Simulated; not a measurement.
# EuS4, r2SCAN: a self-consistent calculation at fixed positions

Program: an electronic-structure code (development build), plane waves with its own PAW datasets. The system is an isolated atom, molecule or cluster in a periodic box.

## Input

Lengths are in Å, energies in eV and positions fractional. Keys for the starting density, mixing and convergence are left out.

```yaml
crystal:
  lattice:
    - [13.37371, 0.0, 0.0]
    - [0.0, 13.37371, 0.0]
    - [0.0, 0.0, 13.37371]
  atoms:
    - { symbol: Eu, position: [0.5, 0.5, 0.5] }
    - { symbol: S, position: [0.693497203, 0.5, 0.5] }
    - { symbol: S, position: [0.5, 0.693497203, 0.5] }
    - { symbol: S, position: [0.306502797, 0.5, 0.5] }
    - { symbol: S, position: [0.5, 0.306502797, 0.5] }
kpoints:
  mp_grid: { grid: [1, 1, 1], shift: [0.0, 0.0, 0.0] }
magnetization:
  spin_polarized: false
scf:
  occupations: { method: fermi_dirac }
  lower_state_search: "off"
hamiltonian:
  pseudopotentials: { kind: paw }
  xc: r2scan
basis:
  ecutwfc: 500
```

## Result

- Free energy: -12392.5686 eV per cell, -2478.5137 eV per atom (its zero depends on the PAW datasets)
- Energy extrapolated to zero smearing: -12392.4299 eV per cell
- Valence electrons: 41
- k-points at the start of the run: 1
- Spin: not polarised

Electrons near each atom are the smooth valence density's integral over a sphere (radii in Å: Eu 1.40, S 1.32). The spheres may overlap, only waves up to 11 Å⁻¹ are summed, and the values aren't ionic charges.

| Atom | Electrons |
|---|---|
| Eu 1 | 14.80 |
| S 2 | 4.95 |
| S 3 | 4.95 |
| S 4 | 4.95 |
| S 5 | 4.95 |

Long-wave Fourier components of the smooth valence density, as its integral over the cell times exp(-iG·r), in electrons:

| h k l | d, Å | Re | Im |
|---|---|---|---|
| 0 0 1 | 13.374 | -39.4 | 0.00 |
| 0 1 0 | 13.374 | -31.7 | 0.00 |
| 1 0 0 | 13.374 | -31.7 | 0.00 |
| 0 1 1 | 9.457 | 30.5 | 0.00 |
| 0 1 -1 | 9.457 | 30.5 | 0.00 |
| 1 0 1 | 9.457 | 30.5 | 0.00 |
| 1 0 -1 | 9.457 | 30.5 | 0.00 |
| 1 1 0 | 9.457 | 23.2 | 0.00 |
| 1 -1 0 | 9.457 | 23.2 | 0.00 |
| 1 1 1 | 7.721 | -22.4 | 0.00 |
| 1 1 -1 | 7.721 | -22.4 | 0.00 |
| 1 -1 1 | 7.721 | -22.4 | 0.00 |
| 1 -1 -1 | 7.721 | -22.4 | 0.00 |
| 0 0 2 | 6.687 | 35.0 | 0.00 |

This state isn't known to be the ground state.
